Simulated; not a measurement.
# DyTiO3, a composed functional: a self-consistent calculation at fixed positions

Program: an electronic-structure code (development build), plane waves with its own PAW datasets. The cell is a known structure type with other elements put in, then strained and with its atoms displaced. It was generated, and needn't be a real material.

## Input

Lengths are in Å, energies in eV and positions fractional. Keys for the starting density, mixing and convergence are left out.

```yaml
crystal:
  lattice:
    - [3.846914, 0.004034, 0.001839]
    - [0.004034, 3.847721, -0.001081]
    - [0.001839, -0.001081, 3.852987]
  atoms:
    - { symbol: Dy, position: [0.999834, 0.011068, 0.991347] }
    - { symbol: Ti, position: [0.521587, 0.520964, 0.489386] }
    - { symbol: O, position: [0.004608, 0.49919, 0.485071] }
    - { symbol: O, position: [0.498891, 0.013695, 0.508981] }
    - { symbol: O, position: [0.498718, 0.477127, 0.001752] }
kpoints:
  mp_grid: { grid: [5, 5, 5], shift: [0.5, 0.5, 0.5] }
magnetization:
  spin_polarized: false
scf:
  occupations: { method: gaussian, width: 0.1053 }
  lower_state_search: "off"
hamiltonian:
  pseudopotentials: { kind: paw }
  xc: { exchange: { slater: 0.22, b88: 0.78 }, correlation: lyp }
basis:
  ecutwfc: 420
```

## Result

- Free energy: -14744.0980 eV per cell, -2948.8196 eV per atom (its zero depends on the PAW datasets)
- Energy extrapolated to zero smearing: -14743.9927 eV per cell
- Valence electrons: 50
- k-points at the start of the run: 63
- Spin: not polarised

Electrons near each atom are the smooth valence density's integral over a sphere (radii in Å: Dy 1.40, Ti 1.40, O 0.95). The spheres may overlap, only waves up to 11 Å⁻¹ are summed, and the values aren't ionic charges.

| Atom | Electrons |
|---|---|
| Dy 1 | 17.85 |
| Ti 2 | 12.40 |
| O 3 | 5.77 |
| O 4 | 5.77 |
| O 5 | 5.76 |

Long-wave Fourier components of the smooth valence density, as the integral over the cell of the density times exp(-iG·r), in electrons:

| h k l | d, Å | Re | Im |
|---|---|---|---|
| 0 0 1 | 3.853 | 1.13 | -0.02 |
| 0 1 0 | 3.848 | 1.18 | -1.10 |
| 1 0 0 | 3.847 | 1.18 | 0.95 |
| 1 0 1 | 2.724 | 14.3 | -0.28 |
| 0 1 -1 | 2.723 | 14.1 | -3.70 |
| 1 1 0 | 2.723 | 14.0 | -1.51 |
| 0 1 1 | 2.722 | 14.3 | -0.15 |
| 1 0 -1 | 2.721 | 14.2 | -1.28 |
| 1 -1 0 | 2.718 | 14.2 | -0.02 |
| 1 1 1 | 2.224 | 14.9 | 1.23 |
| 1 1 -1 | 2.224 | 15.0 | 0.69 |
| 1 -1 1 | 2.222 | 14.8 | 0.70 |
| 1 -1 -1 | 2.220 | 14.8 | 0.19 |
| 0 0 2 | 1.927 | 21.4 | 1.65 |

This state isn't known to be the ground state. Spin polarisation was switched off, and a magnetic state may lie much lower.
